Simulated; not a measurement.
# Co4Zn4, PBE: a self-consistent calculation at fixed positions

Program: an electronic-structure code (development build), plane waves with its own PAW datasets. The cell is disordered. It was generated, and needn't be a real material.

## Input

Lengths are in Å, energies in eV and positions fractional. Keys for the starting density, mixing and convergence are left out.

```yaml
crystal:
  lattice:
    - [4.829123, 0.40045, -0.259846]
    - [0.218685, 5.469222, 0.666529]
    - [0.551159, -0.821595, 4.098021]
  atoms:
    - { symbol: Co, position: [0.43482, 0.874743, 0.824656] }
    - { symbol: Co, position: [0.88906, 0.641481, 0.895292] }
    - { symbol: Co, position: [0.78594, 0.004997, 0.446723] }
    - { symbol: Co, position: [0.466737, 0.409577, 0.009357] }
    - { symbol: Zn, position: [0.188569, 0.697505, 0.397356] }
    - { symbol: Zn, position: [0.004003, 0.152643, 0.929017] }
    - { symbol: Zn, position: [0.826707, 0.433479, 0.381454] }
    - { symbol: Zn, position: [0.327027, 0.242079, 0.505756] }
kpoints:
  mp_grid: { grid: [4, 4, 4], shift: [0.0, 0.5, 0.0] }
magnetization:
  spin_polarized: false
scf:
  occupations: { method: fermi_dirac }
  lower_state_search: "off"
hamiltonian:
  pseudopotentials: { kind: paw }
  xc: pbe
basis:
  ecutwfc: 420
```

## Result

- Free energy: -33777.3366 eV per cell, -4222.1671 eV per atom (its zero depends on the PAW datasets)
- Energy extrapolated to zero smearing: -33777.1071 eV per cell
- Valence electrons: 116
- k-points at the start of the run: 32
- Spin: not polarised

Electrons near each atom are the smooth valence density's integral over a sphere (radii in Å: Co 1.39, Zn 1.40). The spheres may overlap, only waves up to 11 Å⁻¹ are summed, and the values aren't ionic charges.

| Atom | Electrons |
|---|---|
| Co 1 | 16.47 |
| Co 2 | 16.59 |
| Co 3 | 16.58 |
| Co 4 | 16.56 |
| Zn 5 | 11.57 |
| Zn 6 | 11.48 |
| Zn 7 | 11.65 |
| Zn 8 | 11.58 |

Long-wave Fourier components of the smooth valence density, as its integral over the cell times exp(-iG·r), in electrons:

| h k l | d, Å | Re | Im |
|---|---|---|---|
| 0 1 0 | 5.461 | -2.93 | 0.57 |
| 1 0 0 | 4.809 | 0.51 | 5.41 |
| 0 0 1 | 4.195 | 2.70 | 8.14 |
| 1 1 0 | 3.844 | -2.11 | 5.88 |
| 0 1 -1 | 3.460 | -4.54 | -5.29 |
| 1 -1 0 | 3.412 | -0.07 | -3.48 |
| 1 0 1 | 3.278 | -2.36 | -8.01 |
| 0 1 1 | 3.207 | -22.4 | 12.7 |
| 1 0 -1 | 3.056 | -10.7 | 3.60 |
| 1 1 1 | 2.836 | 14.8 | -28.3 |
| 1 1 -1 | 2.832 | -12.4 | 0.77 |
| 1 -1 1 | 2.785 | 13.4 | -8.92 |
| 0 2 0 | 2.730 | 2.89 | 3.02 |
| 1 -1 -1 | 2.527 | 11.2 | -8.58 |

This state isn't known to be the ground state.
